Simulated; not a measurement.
# S2CrCu, PBE: a self-consistent calculation at fixed positions

Program: an electronic-structure code (development build), plane waves with its own PAW datasets. The cell is a known structure type with other elements put in, then strained and with its atoms displaced. It was generated, and needn't be a real material.

## Input

Lengths are in Å, energies in eV and positions fractional. Keys for the starting density, mixing and convergence are left out.

```yaml
crystal:
  lattice:
    - [3.526421, 0.010595, 0.012188]
    - [-1.754035, 3.085397, -0.062077]
    - [-1.738744, 0.911392, 6.069442]
  atoms:
    - { symbol: S, position: [0.240867, 0.746827, 0.77083] }
    - { symbol: Cr, position: [0.994867, 0.003058, 0.009006] }
    - { symbol: Cu, position: [0.151931, 0.878748, 0.421547] }
    - { symbol: S, position: [0.737325, 0.268893, 0.234944] }
kpoints:
  mp_grid: { grid: [6, 6, 3], shift: [0.0, 0.0, 0.5] }
magnetization:
  spin_polarized: false
scf:
  occupations: { method: fermi_dirac }
  lower_state_search: "off"
hamiltonian:
  pseudopotentials: { kind: paw }
  xc: pbe
basis:
  ecutwfc: 420
```

## Result

- Free energy: -11807.9297 eV per cell, -2951.9824 eV per atom (its zero depends on the PAW datasets)
- Energy extrapolated to zero smearing: -11807.8369 eV per cell
- Valence electrons: 45
- k-points at the start of the run: 56
- Spin: not polarised

Electrons near each atom are the smooth valence density's integral over a sphere (radii in Å: S 1.32, Cr 1.40, Cu 1.40). The spheres may overlap, only waves up to 11 Å⁻¹ are summed, and the values aren't ionic charges.

| Atom | Electrons |
|---|---|
| S 1 | 5.40 |
| Cr 2 | 13.32 |
| Cu 3 | 18.90 |
| S 4 | 5.52 |

Long-wave Fourier components of the smooth valence density, as the integral over the cell of the density times exp(-iG·r), in electrons:

| h k l | d, Å | Re | Im |
|---|---|---|---|
| 0 0 1 | 6.091 | -1.98 | -9.00 |
| 0 1 0 | 3.064 | 19.7 | 9.95 |
| 0 0 2 | 3.046 | 12.2 | 11.3 |
| 1 0 0 | 3.022 | 17.8 | -11.6 |
| 1 -1 -1 | 3.001 | 17.8 | 12.6 |
| 1 0 -1 | 2.921 | 2.46 | 14.6 |
| 1 -1 0 | 2.918 | 2.17 | -14.3 |
| 0 1 1 | 2.894 | -0.20 | -14.0 |
| 0 1 -1 | 2.604 | -0.83 | -3.38 |
| 1 0 1 | 2.534 | -0.13 | 5.90 |
| 1 -1 -2 | 2.511 | -0.52 | -3.74 |
| 1 -1 1 | 2.372 | 2.84 | 11.9 |
| 1 0 -2 | 2.365 | 2.40 | -10.9 |
| 0 1 2 | 2.318 | 4.86 | 11.5 |

This state isn't known to be the ground state. Spin polarisation was switched off, and a magnetic state may lie much lower.
